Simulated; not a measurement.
# AsSb3Cd2Au2, r2SCAN: a self-consistent calculation at fixed positions

Program: an electronic-structure code (development build), plane waves with its own PAW datasets. The cell is a stack of two films. It was generated, and needn't be a real material.

## Input

Lengths are in Å, energies in eV and positions fractional. Keys for the starting density, mixing and convergence are left out.

```yaml
crystal:
  lattice:
    - [4.156351, -0.004565, -0.020359]
    - [2.082126, -3.593528, -0.004556]
    - [-0.055977, -0.017854, 11.461426]
  atoms:
    - { symbol: As, position: [0.76967, 0.393666, 0.072008] }
    - { symbol: Sb, position: [0.052408, 0.744594, 0.213582] }
    - { symbol: Cd, position: [0.744426, 0.017691, 0.547564] }
    - { symbol: Cd, position: [0.119652, 0.299349, 0.882064] }
    - { symbol: Sb, position: [0.075103, 0.355297, 0.372945] }
    - { symbol: Sb, position: [0.373568, 0.739948, 0.721945] }
    - { symbol: Au, position: [0.379352, 0.71571, 0.446617] }
    - { symbol: Au, position: [0.779772, 0.005135, 0.808407] }
kpoints:
  mp_grid: { grid: [5, 5, 2], shift: [0.0, 0.0, 0.5] }
magnetization:
  spin_polarized: false
scf:
  occupations: { method: gaussian, width: 0.1269 }
  lower_state_search: "off"
hamiltonian:
  pseudopotentials: { kind: paw }
  xc: r2scan
basis:
  ecutwfc: 500
```

## Result

- Free energy: -67219.8819 eV per cell, -8402.4852 eV per atom (its zero depends on the PAW datasets)
- Energy extrapolated to zero smearing: -67219.8705 eV per cell
- Valence electrons: 138
- k-points at the start of the run: 25
- Spin: not polarised

Electrons near each atom are the smooth valence density's integral over a sphere (radii in Å: As 1.40, Sb 1.40, Cd 1.40, Au 1.40). The spheres may overlap, only waves up to 11 Å⁻¹ are summed, and the values aren't ionic charges.

| Atom | Electrons |
|---|---|
| As 1 | 13.93 |
| Sb 2 | 13.24 |
| Cd 3 | 18.94 |
| Cd 4 | 19.17 |
| Sb 5 | 13.64 |
| Sb 6 | 13.45 |
| Au 7 | 18.39 |
| Au 8 | 18.43 |

Long-wave Fourier components of the smooth valence density, as its integral over the cell times exp(-iG·r), in electrons:

| h k l | d, Å | Re | Im |
|---|---|---|---|
| 0 0 1 | 11.461 | -11.1 | 13.4 |
| 0 0 2 | 5.731 | 1.54 | 21.2 |
| 0 0 3 | 3.820 | -30.0 | -13.2 |
| 1 1 0 | 3.601 | 9.38 | 2.37 |
| 1 0 0 | 3.594 | 16.0 | 4.66 |
| 0 1 0 | 3.591 | 4.86 | 2.17 |
| 1 1 -1 | 3.442 | -3.62 | -9.20 |
| 1 0 -1 | 3.439 | 23.7 | 15.4 |
| 0 1 1 | 3.430 | -7.48 | 1.10 |
| 1 1 1 | 3.429 | -14.4 | -10.6 |
| 0 1 -1 | 3.424 | -19.1 | -43.1 |
| 1 0 1 | 3.419 | 9.39 | -5.12 |
| 1 0 -2 | 3.058 | -31.8 | -1.54 |
| 1 1 -2 | 3.058 | -9.02 | 9.71 |

This state isn't known to be the ground state.
